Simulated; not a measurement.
# B2Cu4Mg2S8, a composed functional: a self-consistent calculation at fixed positions

Program: an electronic-structure code (development build), plane waves with its own PAW datasets. The cell is a slab in vacuum. It was generated, and needn't be a real material.

## Input

Lengths are in Å, energies in eV and positions fractional. Keys for the starting density, mixing and convergence are left out.

```yaml
crystal:
  lattice:
    - [6.09752, 0.0, 0.0]
    - [-0.016033, -6.218633, 0.0]
    - [0.0, 0.0, 17.8303]
  atoms:
    - { symbol: B, position: [0.995611, 0.339196, 0.044562] }
    - { symbol: B, position: [0.516311, 0.681133, 0.250697] }
    - { symbol: Cu, position: [0.511272, 0.166976, 0.14621] }
    - { symbol: Cu, position: [0.996895, 0.819113, 0.139052] }
    - { symbol: Cu, position: [0.527086, 0.162626, 0.357879] }
    - { symbol: Cu, position: [0.016637, 0.793464, 0.371107] }
    - { symbol: Mg, position: [0.541429, 0.648745, 0.044604] }
    - { symbol: Mg, position: [0.997514, 0.320113, 0.259197] }
    - { symbol: S, position: [0.131604, 0.153975, 0.144891] }
    - { symbol: S, position: [0.634531, 0.821108, 0.161282] }
    - { symbol: S, position: [0.146065, 0.127513, 0.374195] }
    - { symbol: S, position: [0.653164, 0.798519, 0.344497] }
    - { symbol: S, position: [0.652585, 0.293161, 0.048467] }
    - { symbol: S, position: [0.209411, 0.686383, 0.259699] }
    - { symbol: S, position: [0.122516, 0.624122, 0.048721] }
    - { symbol: S, position: [0.606763, 0.341565, 0.257166] }
kpoints:
  mp_grid: { grid: [3, 3, 1], shift: [0.5, 0.0, 0.0] }
magnetization:
  spin_polarized: false
scf:
  occupations: { method: fermi_dirac }
  lower_state_search: "off"
hamiltonian:
  pseudopotentials: { kind: paw }
  xc: { exchange: b88, correlation: pbe }
basis:
  ecutwfc: 420
```

## Result

- Free energy: -37947.8152 eV per cell, -2371.7385 eV per atom (its zero depends on the PAW datasets)
- Energy extrapolated to zero smearing: -37947.6610 eV per cell
- Valence electrons: 150
- k-points at the start of the run: 5
- Spin: not polarised

Electrons near each atom are the smooth valence density's integral over a sphere (radii in Å: B 1.15, Cu 1.40, Mg 1.40, S 1.32). The spheres may overlap, only waves up to 11 Å⁻¹ are summed, and the values aren't ionic charges.

| Atom | Electrons |
|---|---|
| B 1 | 2.43 |
| B 2 | 2.91 |
| Cu 3 | 18.92 |
| Cu 4 | 18.81 |
| Cu 5 | 18.48 |
| Cu 6 | 18.47 |
| Mg 7 | 8.97 |
| Mg 8 | 9.03 |
| S 9 | 5.38 |
| S 10 | 5.57 |
| S 11 | 5.28 |
| S 12 | 5.36 |
| S 13 | 5.49 |
| S 14 | 5.46 |
| S 15 | 5.49 |
| S 16 | 5.48 |

Long-wave Fourier components of the smooth valence density, as its integral over the cell times exp(-iG·r), in electrons:

| h k l | d, Å | Re | Im |
|---|---|---|---|
| 0 0 1 | 17.830 | 20.2 | -108 |
| 0 0 2 | 8.915 | -22.5 | -9.71 |
| 0 1 0 | 6.219 | 19.3 | 2.34 |
| 1 0 0 | 6.098 | -1.02 | 4.39 |
| 0 0 3 | 5.943 | 12.8 | -36.9 |
| 0 1 1 | 5.872 | -11.5 | -15.9 |
| 0 1 -1 | 5.872 | -7.96 | 20.6 |
| 1 0 1 | 5.769 | -3.71 | 2.82 |
| 1 0 -1 | 5.769 | -8.75 | 4.23 |
| 0 1 2 | 5.100 | -7.06 | 12.6 |
| 0 1 -2 | 5.100 | -8.73 | 6.16 |
| 1 0 2 | 5.033 | -0.34 | 4.44 |
| 1 0 -2 | 5.033 | -4.83 | -3.33 |
| 0 0 4 | 4.458 | -49.7 | -12.8 |

This state isn't known to be the ground state.
